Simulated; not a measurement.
# Rb2HO5Fe, BLYP +U: a self-consistent calculation at fixed positions

Program: an electronic-structure code (development build), plane waves with its own PAW datasets. The cell is a crystal's, with a point defect. It was generated, and needn't be a real material.

## Input

Lengths are in Å, energies in eV and positions fractional. Keys for the starting density, mixing and convergence are left out.

```yaml
crystal:
  lattice:
    - [0.02489, 4.118077, 4.100601]
    - [4.18571, -0.041635, 4.167126]
    - [4.15969, 4.158582, -0.015614]
  atoms:
    - { symbol: Rb, position: [0.2527, 0.263574, 0.233008] }
    - { symbol: Rb, position: [0.766652, 0.729587, 0.758707] }
    - { symbol: H, position: [0.013321, 0.0017, 0.9737] }
    - { symbol: O, position: [0.757159, 0.232722, 0.224591] }
    - { symbol: O, position: [0.23053, 0.763353, 0.232605] }
    - { symbol: O, position: [0.227791, 0.75769, 0.775229] }
    - { symbol: O, position: [0.774948, 0.228848, 0.767139] }
    - { symbol: O, position: [0.257555, 0.235265, 0.77473] }
    - { symbol: Fe, position: [0.515666, 0.503732, 0.490754] }
kpoints:
  mp_grid: { grid: [4, 4, 4], shift: [0.0, 0.5, 0.0] }
magnetization:
  spin_polarized: true
scf:
  occupations: { method: fermi_dirac }
hamiltonian:
  pseudopotentials: { kind: paw }
  xc: blyp
  hubbard:
    projectors: all-electron-ortho-atomic
    sites: [{ species: Fe, l: d, u: 3.56, j: 0.74 }]
basis:
  ecutwfc: 420
```

## Result

- Free energy: -13897.2452 eV per cell, -1544.1384 eV per atom (its zero depends on the PAW datasets)
- Energy extrapolated to zero smearing: -13897.1621 eV per cell
- Valence electrons: 65
- k-points at the start of the run: 32
- Spin: collinear
- Total spin moment of the cell: about 8.9 μB

Electrons near each atom are the smooth valence density's integral over a sphere (radii in Å: Rb 1.40, H 0.66, O 0.95, Fe 1.40). The spheres may overlap, only waves up to 11 Å⁻¹ are summed, and the values aren't ionic charges. The spin moments are the program's own, from other spheres that don't overlap.

| Atom | Electrons | Spin moment, μB |
|---|---|---|
| Rb 1 | 7.50 | 0.01 |
| Rb 2 | 7.50 | 0.01 |
| H 3 | 0.32 | -0.02 |
| O 4 | 5.33 | 0.87 |
| O 5 | 5.33 | 0.86 |
| O 6 | 5.35 | 0.76 |
| O 7 | 5.34 | 0.78 |
| O 8 | 5.31 | 1.05 |
| Fe 9 | 14.87 | 3.67 |

Eigenvalues of the Hubbard occupation matrices (spin up; spin down):

- Fe 9 3d: 0.98 0.99 1.00 1.00 1.00; 0.13 0.13 0.16 0.33 0.39

Long-wave Fourier components of the smooth valence density, as its integral over the cell times exp(-iG·r), in electrons:

| h k l | d, Å | Re | Im |
|---|---|---|---|
| 0 1 0 | 4.848 | -11.6 | -5.12 |
| 0 0 1 | 4.808 | -8.03 | 4.78 |
| 1 1 1 | 4.783 | -10.5 | -4.39 |
| 1 0 0 | 4.745 | -9.89 | -4.22 |
| 0 1 1 | 4.160 | 7.26 | -0.37 |
| 1 0 1 | 4.159 | 7.25 | -0.45 |
| 1 1 0 | 4.141 | 17.4 | -0.47 |
| 0 1 -1 | 2.964 | 15.7 | -1.97 |
| 1 2 1 | 2.953 | 15.7 | -1.36 |
| 1 -1 0 | 2.941 | 6.67 | -1.92 |
| 1 1 2 | 2.941 | 6.94 | -1.72 |
| 1 0 -1 | 2.917 | 15.4 | -3.47 |
| 2 1 1 | 2.906 | 15.4 | -0.48 |
| 1 -1 1 | 2.523 | -9.75 | 3.91 |

This state isn't known to be the ground state.
